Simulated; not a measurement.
# Tm2Ge2S, PBE: a self-consistent calculation at fixed positions

Program: an electronic-structure code (development build), plane waves with its own PAW datasets. The cell is a known structure type with other elements put in, then strained and with its atoms displaced. It was generated, and needn't be a real material.

## Input

Lengths are in Å, energies in eV and positions fractional. Keys for the starting density, mixing and convergence are left out.

```yaml
crystal:
  lattice:
    - [-0.014344, -0.002809, 4.028017]
    - [4.248489, -2.908456, 2.000813]
    - [4.254989, 2.896897, -2.03125]
  atoms:
    - { symbol: Tm, position: [0.536038, 0.675416, 0.697781], spin: 2.0 }
    - { symbol: Tm, position: [0.457889, 0.328724, 0.282239], spin: -2.0 }
    - { symbol: Ge, position: [0.787394, 0.714109, 0.274474] }
    - { symbol: Ge, position: [0.228269, 0.290881, 0.713477] }
    - { symbol: S, position: [0.008986, 0.021246, 0.027259] }
kpoints:
  mp_grid: { grid: [5, 4, 4], shift: [0.0, 0.5, 0.5] }
magnetization:
  spin_polarized: true
scf:
  occupations: { method: fermi_dirac }
hamiltonian:
  pseudopotentials: { kind: paw }
  xc: pbe
basis:
  ecutwfc: 420
```

## Result

- Free energy: -35317.3168 eV per cell, -7063.4634 eV per atom (its zero depends on the PAW datasets)
- Energy extrapolated to zero smearing: -35317.1007 eV per cell
- Valence electrons: 80
- k-points at the start of the run: 40
- Spin: collinear
- Total spin moment of the cell: about 0.0 μB

Electrons near each atom are the smooth valence density's integral over a sphere (radii in Å: Tm 1.40, Ge 1.40, S 1.32). The spheres may overlap, only waves up to 11 Å⁻¹ are summed, and the values aren't ionic charges. The spin moments are the program's own, from other spheres that don't overlap.

| Atom | Electrons | Spin moment, μB |
|---|---|---|
| Tm 1 | 20.94 | 1.34 |
| Tm 2 | 20.95 | -1.34 |
| Ge 3 | 13.19 | 0.00 |
| Ge 4 | 13.18 | 0.00 |
| S 5 | 5.29 | 0.00 |

Long-wave Fourier components of the smooth valence density, as its integral over the cell times exp(-iG·r), in electrons:

| h k l | d, Å | Re | Im |
|---|---|---|---|
| 0 1 0 | 4.799 | -19.4 | -0.28 |
| 0 0 1 | 4.787 | -10.4 | -1.54 |
| 0 1 1 | 4.252 | -0.54 | -2.05 |
| 1 0 -1 | 3.650 | -0.97 | 1.54 |
| 1 1 0 | 3.630 | -9.91 | 0.78 |
| 1 1 -1 | 3.311 | -25.1 | 1.30 |
| 1 0 0 | 3.307 | -25.4 | -0.99 |
| 0 1 -1 | 2.901 | 15.3 | -1.27 |
| 1 -1 -1 | 2.620 | 21.9 | -0.30 |
| 1 0 -2 | 2.618 | 25.9 | -2.08 |
| 1 2 0 | 2.607 | 28.8 | -1.21 |
| 1 1 1 | 2.601 | 29.4 | 0.98 |
| 0 2 1 | 2.550 | 23.3 | 0.21 |
| 0 1 2 | 2.544 | 23.0 | 1.76 |

This state isn't known to be the ground state. An open f shell has many self-consistent states, and a run often ends in a higher one.
